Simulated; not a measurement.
# PdAuF3, a composed functional: a self-consistent calculation at fixed positions

Program: an electronic-structure code (development build), plane waves with its own PAW datasets. The cell is a known structure type with other elements put in, at an estimated volume. It was generated, and needn't be a real material.

## Input

Lengths are in Å, energies in eV and positions fractional. Keys for the starting density, mixing and convergence are left out.

```yaml
crystal:
  lattice:
    - [3.83522, 0.0, 0.0]
    - [0.0, 3.83522, 0.0]
    - [0.0, 0.0, 3.83522]
  atoms:
    - { symbol: Pd, position: [0.5, 0.5, 0.5] }
    - { symbol: Au, position: [0.0, 0.0, 0.0] }
    - { symbol: F, position: [0.5, 0.5, 0.0] }
    - { symbol: F, position: [0.0, 0.5, 0.5] }
    - { symbol: F, position: [0.5, 0.0, 0.5] }
kpoints:
  mp_grid: { grid: [5, 5, 5], shift: [0.5, 0.5, 0.5] }
magnetization:
  spin_polarized: false
scf:
  occupations: { method: fermi_dirac }
  lower_state_search: "off"
hamiltonian:
  pseudopotentials: { kind: paw }
  xc:
    exchange: { pbe: { weight: 1.0, kappa: 0.714, mu: 0.1054 } }
    correlation: pbesol
basis:
  ecutwfc: 420
```

## Result

- Free energy: -22255.0357 eV per cell, -4451.0071 eV per atom (its zero depends on the PAW datasets)
- Energy extrapolated to zero smearing: -22255.0114 eV per cell
- Valence electrons: 58
- k-points at the start of the run: 10
- Spin: not polarised

Electrons near each atom are the smooth valence density's integral over a sphere (radii in Å: Pd 1.40, Au 1.40, F 0.96). The spheres may overlap, only waves up to 11 Å⁻¹ are summed, and the values aren't ionic charges.

| Atom | Electrons |
|---|---|
| Pd 1 | 18.40 |
| Au 2 | 17.60 |
| F 3 | 6.78 |
| F 4 | 6.78 |
| F 5 | 6.78 |

Long-wave Fourier components of the smooth valence density, as its integral over the cell times exp(-iG·r), in electrons:

| h k l | d, Å | Re | Im |
|---|---|---|---|
| 0 0 1 | 3.835 | -5.42 | 0.00 |
| 0 1 0 | 3.835 | -5.42 | 0.00 |
| 1 0 0 | 3.835 | -5.42 | 0.00 |
| 0 1 1 | 2.712 | 16.2 | 0.00 |
| 0 1 -1 | 2.712 | 16.2 | 0.00 |
| 1 0 1 | 2.712 | 16.2 | 0.00 |
| 1 0 -1 | 2.712 | 16.2 | 0.00 |
| 1 1 0 | 2.712 | 16.2 | 0.00 |
| 1 -1 0 | 2.712 | 16.2 | 0.00 |
| 1 1 1 | 2.214 | 12.9 | 0.00 |
| 1 1 -1 | 2.214 | 12.9 | 0.00 |
| 1 -1 1 | 2.214 | 12.9 | 0.00 |
| 1 -1 -1 | 2.214 | 12.9 | 0.00 |
| 0 0 2 | 1.918 | 24.9 | 0.00 |

This state isn't known to be the ground state.
